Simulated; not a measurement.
# O3Fe2, r2SCAN with spin-orbit coupling: a self-consistent calculation at fixed positions

Program: an electronic-structure code (development build), plane waves with its own PAW datasets. The cell is a crystal's, with a point defect. It was generated, and needn't be a real material.

## Input

Lengths are in Å, energies in eV and positions fractional. Keys for the starting density, mixing and convergence are left out.

```yaml
crystal:
  lattice:
    - [2.993565, 0.009128, 0.033186]
    - [-1.488878, 2.672943, 0.00961]
    - [0.084714, 0.077234, 8.066775]
  atoms:
    - { symbol: O, position: [0.357316, 0.664208, 0.659905] }
    - { symbol: O, position: [0.668337, 0.306891, 0.34907] }
    - { symbol: O, position: [0.988213, 0.952405, 0.006322] }
    - { symbol: Fe, position: [0.349899, 0.700794, 0.166081], spin: 4, spin_axis: [0.0105, 0.00957, 0.9999] }
    - { symbol: Fe, position: [0.650515, 0.31314, 0.84861], spin: 4, spin_axis: [0.0105, 0.00957, 0.9999] }
kpoints:
  mp_grid: { grid: [7, 7, 3], shift: [0.5, 0.0, 0.0] }
magnetization:
  noncollinear: true
  spin_orbit: true
scf:
  occupations: { method: fermi_dirac }
hamiltonian:
  pseudopotentials: { kind: paw_fr }
  xc: r2scan
basis:
  ecutwfc: 500
```

## Result

- Free energy: -10669.5159 eV per cell, -2133.9032 eV per atom (its zero depends on the PAW datasets)
- Energy extrapolated to zero smearing: -10669.5020 eV per cell
- Valence electrons: 50
- k-points at the start of the run: 147
- Spin: spinor wavefunctions
- Total spin moment of the cell: about (0.1, 0.1, 10.0) μB

Electrons near each atom are the smooth valence density's integral over a sphere (radii in Å: O 0.95, Fe 1.40). The spheres may overlap, only waves up to 11 Å⁻¹ are summed, and the values aren't ionic charges. The spin moments are the program's own, under a smooth weight round each atom that overlaps its neighbours', so an atom can show some of a neighbour's spin and they needn't add up to the total.

| Atom | Electrons | Spin moment (x, y, z), μB |
|---|---|---|
| O 1 | 5.32 | 0.01, 0.01, 1.01 |
| O 2 | 5.34 | 0.01, 0.01, 1.00 |
| O 3 | 5.73 | 0.01, 0.01, 0.71 |
| Fe 4 | 15.15 | 0.04, 0.04, 3.71 |
| Fe 5 | 15.08 | 0.04, 0.04, 3.70 |

Long-wave Fourier components of the smooth valence density, as its integral over the cell times exp(-iG·r), in electrons:

| h k l | d, Å | Re | Im |
|---|---|---|---|
| 0 0 1 | 8.064 | 15.4 | -0.79 |
| 0 0 2 | 4.032 | -9.17 | 0.78 |
| 0 0 3 | 2.688 | -8.70 | 1.72 |
| 0 1 0 | 2.677 | -6.75 | 1.22 |
| 1 0 0 | 2.619 | -12.5 | 0.67 |
| 1 -1 0 | 2.606 | -11.5 | -0.74 |
| 0 1 1 | 2.555 | 12.1 | -0.34 |
| 0 1 -1 | 2.526 | -8.53 | 2.18 |
| 1 0 1 | 2.512 | -8.66 | 0.27 |
| 1 -1 1 | 2.487 | 8.38 | -0.34 |
| 1 -1 -1 | 2.473 | -8.70 | -3.56 |
| 1 0 -1 | 2.470 | 8.17 | 0.92 |
| 0 1 2 | 2.250 | 28.6 | -1.52 |
| 1 0 2 | 2.225 | -9.30 | 1.33 |

This state isn't known to be the ground state.
